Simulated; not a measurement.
# I2Li2O4H8, a composed functional: a self-consistent calculation at fixed positions

Program: an electronic-structure code (development build), plane waves with its own PAW datasets. The cell is strained, with displaced atoms. It was generated, and needn't be a real material.

## Input

Lengths are in Å, energies in eV and positions fractional. Keys for the starting density, mixing and convergence are left out.

```yaml
crystal:
  lattice:
    - [5.467419, 0.034297, 0.043919]
    - [2.717363, 6.224105, 0.038273]
    - [1.195664, 3.067739, 6.073585]
  atoms:
    - { symbol: I, position: [0.278484, 0.14066, 0.220318] }
    - { symbol: I, position: [0.734584, 0.882325, 0.766635] }
    - { symbol: Li, position: [0.299934, 0.395216, 0.466066] }
    - { symbol: Li, position: [0.702203, 0.574932, 0.523973] }
    - { symbol: O, position: [0.990649, 0.699003, 0.31961] }
    - { symbol: O, position: [0.003528, 0.286162, 0.713882] }
    - { symbol: O, position: [0.608001, 0.483632, 0.305471] }
    - { symbol: O, position: [0.383299, 0.511065, 0.696871] }
    - { symbol: H, position: [0.978544, 0.713765, 0.161278] }
    - { symbol: H, position: [0.014994, 0.289474, 0.825778] }
    - { symbol: H, position: [0.084152, 0.809931, 0.286562] }
    - { symbol: H, position: [0.940356, 0.171051, 0.726962] }
    - { symbol: H, position: [0.554633, 0.621727, 0.167292] }
    - { symbol: H, position: [0.434131, 0.37175, 0.822131] }
    - { symbol: H, position: [0.735214, 0.354721, 0.278208] }
    - { symbol: H, position: [0.288964, 0.632503, 0.731911] }
kpoints:
  mp_grid: { grid: [4, 3, 3], shift: [0.5, 0.0, 0.5] }
magnetization:
  spin_polarized: false
scf:
  occupations: { method: fermi_dirac }
  lower_state_search: "off"
hamiltonian:
  pseudopotentials: { kind: paw }
  xc: { exchange: { slater: 0.23, pbe: 0.77 }, correlation: pbe }
basis:
  ecutwfc: 420
```

## Result

- Free energy: -17714.7297 eV per cell, -1107.1706 eV per atom (its zero depends on the PAW datasets)
- Energy extrapolated to zero smearing: -17714.7297 eV per cell
- Valence electrons: 72
- k-points at the start of the run: 18
- Spin: not polarised

Electrons near each atom are the smooth valence density's integral over a sphere (radii in Å: I 1.40, Li 1.40, O 0.95, H 0.66). The spheres may overlap, only waves up to 11 Å⁻¹ are summed, and the values aren't ionic charges.

| Atom | Electrons |
|---|---|
| I 1 | 15.13 |
| I 2 | 15.12 |
| Li 3 | 3.12 |
| Li 4 | 3.20 |
| O 5 | 5.91 |
| O 6 | 6.21 |
| O 7 | 6.05 |
| O 8 | 6.14 |
| H 9 | 0.83 |
| H 10 | 1.61 |
| H 11 | 0.98 |
| H 12 | 1.12 |
| H 13 | 1.10 |
| H 14 | 1.25 |
| H 15 | 1.08 |
| H 16 | 1.24 |

Long-wave Fourier components of the smooth valence density, as its integral over the cell times exp(-iG·r), in electrons:

| h k l | d, Å | Re | Im |
|---|---|---|---|
| 0 0 1 | 6.056 | -7.11 | 0.54 |
| 0 1 0 | 5.534 | -0.17 | -2.20 |
| 0 1 1 | 5.514 | 1.47 | 0.41 |
| 1 0 0 | 4.997 | -1.44 | 0.04 |
| 1 1 0 | 4.661 | -15.3 | 2.53 |
| 1 1 1 | 4.598 | -14.9 | 0.82 |
| 1 0 -1 | 3.884 | 16.8 | -2.56 |
| 1 0 1 | 3.825 | -16.8 | 0.49 |
| 0 1 -1 | 3.391 | 15.8 | -2.89 |
| 0 1 2 | 3.377 | -15.1 | 0.31 |
| 1 2 1 | 3.305 | 3.65 | -0.46 |
| 1 -1 -1 | 3.184 | 31.3 | 0.87 |
| 1 1 -1 | 3.173 | 4.58 | -2.59 |
| 1 -1 0 | 3.172 | 20.8 | 0.42 |

This state isn't known to be the ground state.
